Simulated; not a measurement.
# Re2Li4Al6, a composed functional: a self-consistent calculation at fixed positions

Program: an electronic-structure code (development build), plane waves with its own PAW datasets. The cell is a slab in vacuum. It was generated, and needn't be a real material.

## Input

Lengths are in Å, energies in eV and positions fractional. Keys for the starting density, mixing and convergence are left out.

```yaml
crystal:
  lattice:
    - [5.336412, 0.0, 0.0]
    - [-0.427279, 6.395957, 0.0]
    - [0.0, 0.0, 20.3746691]
  atoms:
    - { symbol: Re, position: [0.55639, 0.299333, 0.55132905] }
    - { symbol: Re, position: [0.099008, 0.774998, 0.55432235] }
    - { symbol: Li, position: [0.614974, 0.980872, 0.42468834] }
    - { symbol: Li, position: [0.129941, 0.506961, 0.41718469] }
    - { symbol: Li, position: [0.595347, 0.665202, 0.48110825] }
    - { symbol: Li, position: [0.140515, 0.180475, 0.47894422] }
    - { symbol: Al, position: [0.28205, 0.071216, 0.58254744] }
    - { symbol: Al, position: [0.238499, 0.857364, 0.45031174] }
    - { symbol: Al, position: [0.791951, 0.967923, 0.52545227] }
    - { symbol: Al, position: [0.455978, 0.379315, 0.44711441] }
    - { symbol: Al, position: [0.941347, 0.480942, 0.52003761] }
    - { symbol: Al, position: [0.428938, 0.589913, 0.58281531] }
kpoints:
  mp_grid: { grid: [4, 3, 1], shift: [0.5, 0.5, 0.0] }
magnetization:
  spin_polarized: false
scf:
  occupations: { method: fermi_dirac }
  lower_state_search: "off"
hamiltonian:
  pseudopotentials: { kind: paw }
  xc: { exchange: r2scan, correlation: pbesol }
efield:
  axis: 3
  dipole_correction: true
basis:
  ecutwfc: 500
```

## Result

- Free energy: -25846.7067 eV per cell, -2153.8922 eV per atom (its zero depends on the PAW datasets)
- Energy extrapolated to zero smearing: -25846.6214 eV per cell
- Valence electrons: 60
- k-points at the start of the run: 6
- Spin: not polarised

Electrons near each atom are the smooth valence density's integral over a sphere (radii in Å: Re 1.40, Li 1.40, Al 1.40). The spheres may overlap, only waves up to 11 Å⁻¹ are summed, and the values aren't ionic charges.

| Atom | Electrons |
|---|---|
| Re 1 | 14.42 |
| Re 2 | 14.56 |
| Li 3 | 2.92 |
| Li 4 | 3.06 |
| Li 5 | 3.60 |
| Li 6 | 3.52 |
| Al 7 | 3.09 |
| Al 8 | 2.43 |
| Al 9 | 2.62 |
| Al 10 | 2.57 |
| Al 11 | 2.84 |
| Al 12 | 2.84 |

Long-wave Fourier components of the smooth valence density, as its integral over the cell times exp(-iG·r), in electrons:

| h k l | d, Å | Re | Im |
|---|---|---|---|
| 0 0 1 | 20.375 | -55.3 | 8.02 |
| 0 0 2 | 10.187 | 42.8 | -14.3 |
| 0 0 3 | 6.792 | -26.6 | 17.8 |
| 0 1 0 | 6.396 | -2.32 | 1.34 |
| 0 1 1 | 6.102 | 1.83 | -1.39 |
| 0 1 -1 | 6.102 | 2.48 | -0.89 |
| 0 1 2 | 5.417 | -1.16 | 1.17 |
| 0 1 -2 | 5.417 | -2.24 | 0.07 |
| 1 0 0 | 5.324 | -3.84 | -6.36 |
| 1 0 1 | 5.152 | 4.22 | 5.22 |
| 1 0 -1 | 5.152 | 2.60 | 5.81 |
| 0 0 4 | 5.094 | 10.8 | -18.4 |
| 1 0 2 | 4.719 | -3.70 | -2.92 |
| 1 0 -2 | 4.719 | -0.96 | -3.80 |

This state isn't known to be the ground state.
